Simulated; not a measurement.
# Cl2As2Cr6, r2SCAN: a self-consistent calculation at fixed positions

Program: an electronic-structure code (development build), plane waves with its own PAW datasets. The cell is a known structure type with other elements put in, at an estimated volume. It was generated, and needn't be a real material.

## Input

Lengths are in Å, energies in eV and positions fractional. Keys for the starting density, mixing and convergence are left out.

```yaml
crystal:
  lattice:
    - [0.0, 5.87176275, 0.0]
    - [5.87176275, 0.0, 0.0]
    - [2.93588138, 2.93588138, -4.41806361]
  atoms:
    - { symbol: Cl, position: [0.0, 0.0, 0.0] }
    - { symbol: Cl, position: [0.5, 0.5, 0.0] }
    - { symbol: As, position: [0.75, 0.25, 0.5] }
    - { symbol: As, position: [0.25, 0.75, 0.5] }
    - { symbol: Cr, position: [0.685, 0.185, 0.0] }
    - { symbol: Cr, position: [0.185, 0.315, 0.0] }
    - { symbol: Cr, position: [0.315, 0.815, 0.0] }
    - { symbol: Cr, position: [0.815, 0.685, 0.0] }
    - { symbol: Cr, position: [0.25, 0.25, 0.5] }
    - { symbol: Cr, position: [0.75, 0.75, 0.5] }
kpoints:
  mp_grid: { grid: [4, 4, 4], shift: [0.0, 0.0, 0.0] }
magnetization:
  spin_polarized: false
scf:
  occupations: { method: cold, width: 0.0739 }
  lower_state_search: "off"
hamiltonian:
  pseudopotentials: { kind: paw }
  xc: r2scan
basis:
  ecutwfc: 500
```

## Result

- Free energy: -32182.8706 eV per cell, -3218.2871 eV per atom (its zero depends on the PAW datasets)
- Energy extrapolated to zero smearing: -32182.8697 eV per cell
- Valence electrons: 128
- k-points at the start of the run: 13
- Spin: not polarised

Electrons near each atom are the smooth valence density's integral over a sphere (radii in Å: Cl 1.28, As 1.40, Cr 1.40). The spheres may overlap, only waves up to 11 Å⁻¹ are summed, and the values aren't ionic charges.

| Atom | Electrons |
|---|---|
| Cl 1 | 7.15 |
| Cl 2 | 7.15 |
| As 3 | 14.01 |
| As 4 | 14.01 |
| Cr 5 | 13.67 |
| Cr 6 | 13.67 |
| Cr 7 | 13.67 |
| Cr 8 | 13.67 |
| Cr 9 | 13.42 |
| Cr 10 | 13.42 |

Long-wave Fourier components of the smooth valence density, as its integral over the cell times exp(-iG·r), in electrons:

| h k l | d, Å | Re | Im |
|---|---|---|---|
| 0 0 1 | 4.418 | 8.32 | 0.00 |
| 1 1 1 | 4.152 | 0.73 | 0.00 |
| 1 -1 0 | 4.152 | 0.73 | 0.00 |
| 1 1 0 | 3.026 | 2.16 | 0.00 |
| 1 1 2 | 3.026 | 2.16 | 0.00 |
| 1 -1 1 | 3.026 | 2.16 | 0.00 |
| 1 -1 -1 | 3.026 | 2.16 | 0.00 |
| 0 2 1 | 2.936 | 19.5 | 0.00 |
| 2 0 1 | 2.936 | 19.5 | 0.00 |
| 1 -2 0 | 2.517 | -22.1 | 0.00 |
| 1 -2 -1 | 2.517 | -22.1 | 0.00 |
| 2 -1 0 | 2.517 | 22.1 | 0.00 |
| 2 -1 1 | 2.517 | 22.1 | 0.00 |
| 1 2 1 | 2.517 | 22.1 | 0.00 |

This state isn't known to be the ground state.
